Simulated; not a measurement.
# IrC3In, PBE: a self-consistent calculation at fixed positions

Program: an electronic-structure code (development build), plane waves with its own PAW datasets. The cell is a known structure type with other elements put in, at an estimated volume. It was generated, and needn't be a real material.

## Input

Lengths are in Å, energies in eV and positions fractional. Keys for the starting density, mixing and convergence are left out.

```yaml
crystal:
  lattice:
    - [3.866792, 0.0, 0.0]
    - [0.0, 3.866792, 0.0]
    - [0.0, 0.0, 3.866792]
  atoms:
    - { symbol: Ir, position: [0.5, 0.5, 0.5] }
    - { symbol: C, position: [0.5, 0.5, 0.0] }
    - { symbol: C, position: [0.0, 0.5, 0.5] }
    - { symbol: C, position: [0.5, 0.0, 0.5] }
    - { symbol: In, position: [0.0, 0.0, 0.0] }
kpoints:
  mp_grid: { grid: [5, 5, 5], shift: [0.5, 0.5, 0.5] }
magnetization:
  spin_polarized: false
scf:
  occupations: { method: cold, width: 0.0898 }
  lower_state_search: "off"
hamiltonian:
  pseudopotentials: { kind: paw }
  xc: pbe
basis:
  ecutwfc: 420
```

## Result

- Free energy: -18275.2478 eV per cell, -3655.0496 eV per atom (its zero depends on the PAW datasets)
- Energy extrapolated to zero smearing: -18275.2456 eV per cell
- Valence electrons: 42
- k-points at the start of the run: 10
- Spin: not polarised

Electrons near each atom are the smooth valence density's integral over a sphere (radii in Å: Ir 1.40, C 1.06, In 1.40). The spheres may overlap, only waves up to 11 Å⁻¹ are summed, and the values aren't ionic charges.

| Atom | Electrons |
|---|---|
| Ir 1 | 17.39 |
| C 2 | 3.87 |
| C 3 | 3.87 |
| C 4 | 3.87 |
| In 5 | 11.38 |

Long-wave Fourier components of the smooth valence density, as its integral over the cell times exp(-iG·r), in electrons:

| h k l | d, Å | Re | Im |
|---|---|---|---|
| 0 0 1 | 3.867 | -5.82 | 0.00 |
| 0 1 0 | 3.867 | -5.82 | 0.00 |
| 1 0 0 | 3.867 | -5.82 | 0.00 |
| 0 1 1 | 2.734 | 13.8 | 0.00 |
| 0 1 -1 | 2.734 | 13.8 | 0.00 |
| 1 0 1 | 2.734 | 13.8 | 0.00 |
| 1 0 -1 | 2.734 | 13.8 | 0.00 |
| 1 1 0 | 2.734 | 13.8 | 0.00 |
| 1 -1 0 | 2.734 | 13.8 | 0.00 |
| 1 1 1 | 2.232 | 3.20 | 0.00 |
| 1 1 -1 | 2.232 | 3.20 | 0.00 |
| 1 -1 1 | 2.232 | 3.20 | 0.00 |
| 1 -1 -1 | 2.232 | 3.20 | 0.00 |
| 0 0 2 | 1.933 | 13.0 | 0.00 |

This state isn't known to be the ground state.
